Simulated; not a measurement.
# B2Ru3Lu, PBE: a self-consistent calculation at fixed positions

Program: an electronic-structure code (development build), plane waves with its own PAW datasets. The cell is a known structure type with other elements put in, at an estimated volume. It was generated, and needn't be a real material.

## Input

Lengths are in Å, energies in eV and positions fractional. Keys for the starting density, mixing and convergence are left out.

```yaml
crystal:
  lattice:
    - [5.424461, 0.0, 0.0]
    - [-2.71223, 4.697722, 0.0]
    - [0.0, 0.0, 3.046846]
  atoms:
    - { symbol: B, position: [0.3333, 0.6667, 0.0] }
    - { symbol: B, position: [0.6666, 0.3333, 0.0] }
    - { symbol: Ru, position: [0.5, 0.0, 0.5] }
    - { symbol: Ru, position: [0.5, 0.5, 0.5] }
    - { symbol: Ru, position: [0.0, 0.5, 0.5] }
    - { symbol: Lu, position: [0.0, 0.0, 0.0] }
kpoints:
  mp_grid: { grid: [4, 4, 6], shift: [0.0, 0.0, 0.0] }
magnetization:
  spin_polarized: false
scf:
  occupations: { method: fermi_dirac, width: 0.0492 }
  lower_state_search: "off"
hamiltonian:
  pseudopotentials: { kind: paw }
  xc: pbe
basis:
  ecutwfc: 420
```

## Result

- Free energy: -32683.0289 eV per cell, -5447.1715 eV per atom (its zero depends on the PAW datasets)
- Energy extrapolated to zero smearing: -32683.0109 eV per cell
- Valence electrons: 79
- k-points at the start of the run: 28
- Spin: not polarised

Electrons near each atom are the smooth valence density's integral over a sphere (radii in Å: B 1.15, Ru 1.40, Lu 1.40). The spheres may overlap, only waves up to 11 Å⁻¹ are summed, and the values aren't ionic charges.

| Atom | Electrons |
|---|---|
| B 1 | 3.18 |
| B 2 | 3.18 |
| Ru 3 | 15.56 |
| Ru 4 | 15.56 |
| Ru 5 | 15.56 |
| Lu 6 | 22.94 |

Long-wave Fourier components of the smooth valence density, as its integral over the cell times exp(-iG·r), in electrons:

| h k l | d, Å | Re | Im |
|---|---|---|---|
| 0 1 0 | 4.698 | 5.91 | 0.00 |
| 1 0 0 | 4.698 | 5.91 | 0.00 |
| 1 -1 0 | 4.698 | 5.91 | 0.00 |
| 0 0 1 | 3.047 | -9.20 | 0.00 |
| 1 1 0 | 2.712 | 9.54 | 0.00 |
| 1 -2 0 | 2.712 | 9.54 | 0.00 |
| 2 -1 0 | 2.712 | 9.54 | 0.00 |
| 0 1 1 | 2.556 | 22.6 | 0.00 |
| 0 1 -1 | 2.556 | 22.6 | 0.00 |
| 1 0 1 | 2.556 | 22.6 | 0.00 |
| 1 0 -1 | 2.556 | 22.6 | 0.00 |
| 1 -1 1 | 2.556 | 22.6 | 0.00 |
| 1 -1 -1 | 2.556 | 22.6 | 0.00 |
| 0 2 0 | 2.349 | 35.6 | 0.00 |

This state isn't known to be the ground state.
